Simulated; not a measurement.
# Ni4P3Pr2, PBE: a self-consistent calculation at fixed positions

Program: an electronic-structure code (development build), plane waves with its own PAW datasets. The cell is a crystal's, with a point defect. It was generated, and needn't be a real material.

## Input

Lengths are in Å, energies in eV and positions fractional. Keys for the starting density, mixing and convergence are left out.

```yaml
crystal:
  lattice:
    - [-2.077964, 6.072872, 4.875315]
    - [4.093112, -0.012391, -0.010676]
    - [2.053182, 2.029347, -4.891947]
  atoms:
    - { symbol: Ni, position: [0.376506, 0.243415, 0.877054] }
    - { symbol: Ni, position: [0.8733, 0.259841, 0.368753] }
    - { symbol: Ni, position: [0.119538, 0.741523, 0.632556] }
    - { symbol: Ni, position: [0.624517, 0.753684, 0.124748] }
    - { symbol: P, position: [0.189015, 0.362336, 0.439847] }
    - { symbol: P, position: [0.31493, 0.625894, 0.062959] }
    - { symbol: P, position: [0.812333, 0.623147, 0.551834] }
    - { symbol: Pr, position: [0.008184, 0.999741, 0.008491] }
    - { symbol: Pr, position: [0.497753, 0.995585, 0.50515] }
kpoints:
  mp_grid: { grid: [3, 5, 4], shift: [0.5, 0.0, 0.0] }
magnetization:
  spin_polarized: false
scf:
  occupations: { method: fermi_dirac }
  lower_state_search: "off"
hamiltonian:
  pseudopotentials: { kind: paw }
  xc: pbe
basis:
  ecutwfc: 420
```

## Result

- Free energy: -39500.8508 eV per cell, -4388.9834 eV per atom (its zero depends on the PAW datasets)
- Energy extrapolated to zero smearing: -39500.3825 eV per cell
- Valence electrons: 113
- k-points at the start of the run: 31
- Spin: not polarised

Electrons near each atom are the smooth valence density's integral over a sphere (radii in Å: Ni 1.38, P 1.39, Pr 1.40). The spheres may overlap, only waves up to 11 Å⁻¹ are summed, and the values aren't ionic charges.

| Atom | Electrons |
|---|---|
| Ni 1 | 17.60 |
| Ni 2 | 17.59 |
| Ni 3 | 17.78 |
| Ni 4 | 17.47 |
| P 5 | 4.70 |
| P 6 | 4.73 |
| P 7 | 4.65 |
| Pr 8 | 10.40 |
| Pr 9 | 10.38 |

Long-wave Fourier components of the smooth valence density, as its integral over the cell times exp(-iG·r), in electrons:

| h k l | d, Å | Re | Im |
|---|---|---|---|
| 1 0 0 | 7.473 | 1.62 | -3.96 |
| 0 0 1 | 5.085 | -2.16 | -1.79 |
| 1 0 -1 | 4.882 | -46.2 | -3.92 |
| 1 -1 -1 | 3.782 | 8.25 | 2.27 |
| 0 1 0 | 3.768 | 8.45 | 1.87 |
| 1 0 1 | 3.747 | 9.70 | -2.73 |
| 2 0 0 | 3.736 | 10.1 | 1.34 |
| 1 -1 0 | 3.598 | -0.65 | 0.90 |
| 0 1 1 | 3.587 | 1.76 | 2.17 |
| 2 0 -1 | 3.513 | 0.98 | -1.10 |
| 2 -1 -1 | 3.196 | -1.21 | 1.70 |
| 1 1 0 | 3.171 | -3.72 | 0.15 |
| 2 -1 0 | 2.888 | -38.0 | -1.67 |
| 1 1 1 | 2.870 | -38.1 | -0.69 |

This state isn't known to be the ground state.
